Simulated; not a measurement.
# PtSnHf, a composed functional: a self-consistent calculation at fixed positions

Program: an electronic-structure code (development build), plane waves with its own PAW datasets. The cell matches entry 1522662 of the Crystallography Open Database, at 0.976 times its volume per atom.

## Input

Lengths are in Å, energies in eV and positions fractional. Keys for the starting density, mixing and convergence are left out.

```yaml
crystal:
  lattice:
    - [0.0, 3.129343, 3.129343]
    - [3.129343, 0.0, 3.129343]
    - [3.129343, 3.129343, 0.0]
  atoms:
    - { symbol: Pt, position: [0.5, 0.5, 0.5] }
    - { symbol: Sn, position: [0.0, 0.0, 0.0] }
    - { symbol: Hf, position: [0.25, 0.25, 0.25] }
kpoints:
  mp_grid: { grid: [5, 5, 5], shift: [0.0, 0.0, 0.0] }
magnetization:
  spin_polarized: false
scf:
  occupations: { method: fermi_dirac }
  lower_state_search: "off"
hamiltonian:
  pseudopotentials: { kind: paw }
  xc: { exchange: { b88: 0.33, rpw86: 0.67 }, correlation: lyp }
basis:
  ecutwfc: 420
```

## Result

- Free energy: -34403.8522 eV per cell, -11467.9507 eV per atom (its zero depends on the PAW datasets)
- Energy extrapolated to zero smearing: -34403.8287 eV per cell
- Valence electrons: 58
- k-points at the start of the run: 10
- Spin: not polarised

Electrons near each atom are the smooth valence density's integral over a sphere (radii in Å: Pt 1.40, Sn 1.40, Hf 1.40). The spheres may overlap, only waves up to 11 Å⁻¹ are summed, and the values aren't ionic charges.

| Atom | Electrons |
|---|---|
| Pt 1 | 17.13 |
| Sn 2 | 12.63 |
| Hf 3 | 24.36 |

Long-wave Fourier components of the smooth valence density, as its integral over the cell times exp(-iG·r), in electrons:

| h k l | d, Å | Re | Im |
|---|---|---|---|
| 0 0 1 | 3.614 | -3.17 | -19.4 |
| 0 1 0 | 3.614 | -3.17 | -19.4 |
| 1 0 0 | 3.614 | -3.17 | -19.4 |
| 1 1 1 | 3.614 | -3.17 | 19.4 |
| 0 1 1 | 3.129 | 1.88 | 0.00 |
| 1 0 1 | 3.129 | 1.88 | 0.00 |
| 1 1 0 | 3.129 | 1.88 | 0.00 |
| 0 1 -1 | 2.213 | 27.0 | 0.00 |
| 1 0 -1 | 2.213 | 27.0 | 0.00 |
| 1 1 2 | 2.213 | 27.0 | 0.00 |
| 1 2 1 | 2.213 | 27.0 | 0.00 |
| 1 -1 0 | 2.213 | 27.0 | 0.00 |
| 2 1 1 | 2.213 | 27.0 | 0.00 |
| 0 1 2 | 1.887 | -0.90 | 11.2 |

This state isn't known to be the ground state.
